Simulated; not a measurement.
# In4TiZr, r2SCAN0: a self-consistent calculation at fixed positions

Program: an electronic-structure code (development build), plane waves with its own PAW datasets. The cell is a known structure type with other elements put in, at an estimated volume. It was generated, and needn't be a real material.

## Input

Lengths are in Å, energies in eV and positions fractional. Keys for the starting density, mixing and convergence are left out.

```yaml
crystal:
  lattice:
    - [6.099179, 0.0, 0.0]
    - [0.0, 3.668506, 0.0]
    - [0.0, 0.0, 6.199165]
  atoms:
    - { symbol: In, position: [0.25, 0.0, 0.33] }
    - { symbol: In, position: [0.75, 0.0, 0.67] }
    - { symbol: Ti, position: [0.0, 0.0, 0.0] }
    - { symbol: In, position: [0.25, 0.5, 0.83] }
    - { symbol: In, position: [0.75, 0.5, 0.17] }
    - { symbol: Zr, position: [0.0, 0.5, 0.5] }
kpoints:
  mp_grid: { grid: [2, 3, 2], shift: [0, 0, 0] }
magnetization:
  spin_polarized: false
scf:
  occupations: { method: fermi_dirac }
hamiltonian:
  pseudopotentials: { kind: paw }
  xc: r2scan0
basis:
  ecutwfc: 500
```

## Result

The hybrid ran on the mesh above. Its free energy and density were then corrected to a 3×5×3 mesh, by adding the change that an r2SCAN run showed between the two meshes.

- Free energy: -29137.4486 eV per cell, -4856.2414 eV per atom (its zero depends on the PAW datasets)
- Valence electrons: 76
- k-points at the start of the run: 8
- Spin: not polarised

Electrons near each atom are the smooth valence density's integral over a sphere (radii in Å: In 1.40, Ti 1.40, Zr 1.40). The spheres may overlap, only waves up to 11 Å⁻¹ are summed, and the values aren't ionic charges.

| Atom | Electrons |
|---|---|
| In 1 | 11.70 |
| In 2 | 11.70 |
| Ti 3 | 11.12 |
| In 4 | 11.66 |
| In 5 | 11.66 |
| Zr 6 | 10.54 |

Long-wave Fourier components of the smooth valence density, as its integral over the cell times exp(-iG·r), in electrons:

| h k l | d, Å | Re | Im |
|---|---|---|---|
| 0 0 1 | 6.199 | 0.49 | 0.00 |
| 1 0 0 | 6.099 | 20.4 | 0.00 |
| 1 0 1 | 4.348 | 0.88 | 0.00 |
| 1 0 -1 | 4.348 | 0.88 | 0.00 |
| 0 1 0 | 3.668 | 1.10 | 0.00 |
| 0 1 1 | 3.157 | -1.21 | 0.00 |
| 0 1 -1 | 3.157 | -1.21 | 0.00 |
| 1 1 0 | 3.144 | 1.28 | 0.00 |
| 1 -1 0 | 3.144 | 1.28 | 0.00 |
| 0 0 2 | 3.100 | -2.97 | 0.00 |
| 2 0 0 | 3.050 | -17.4 | 0.00 |
| 1 1 1 | 2.804 | -12.7 | 0.00 |
| 1 1 -1 | 2.804 | 36.8 | 0.00 |
| 1 -1 1 | 2.804 | -12.7 | 0.00 |

This state isn't known to be the ground state.
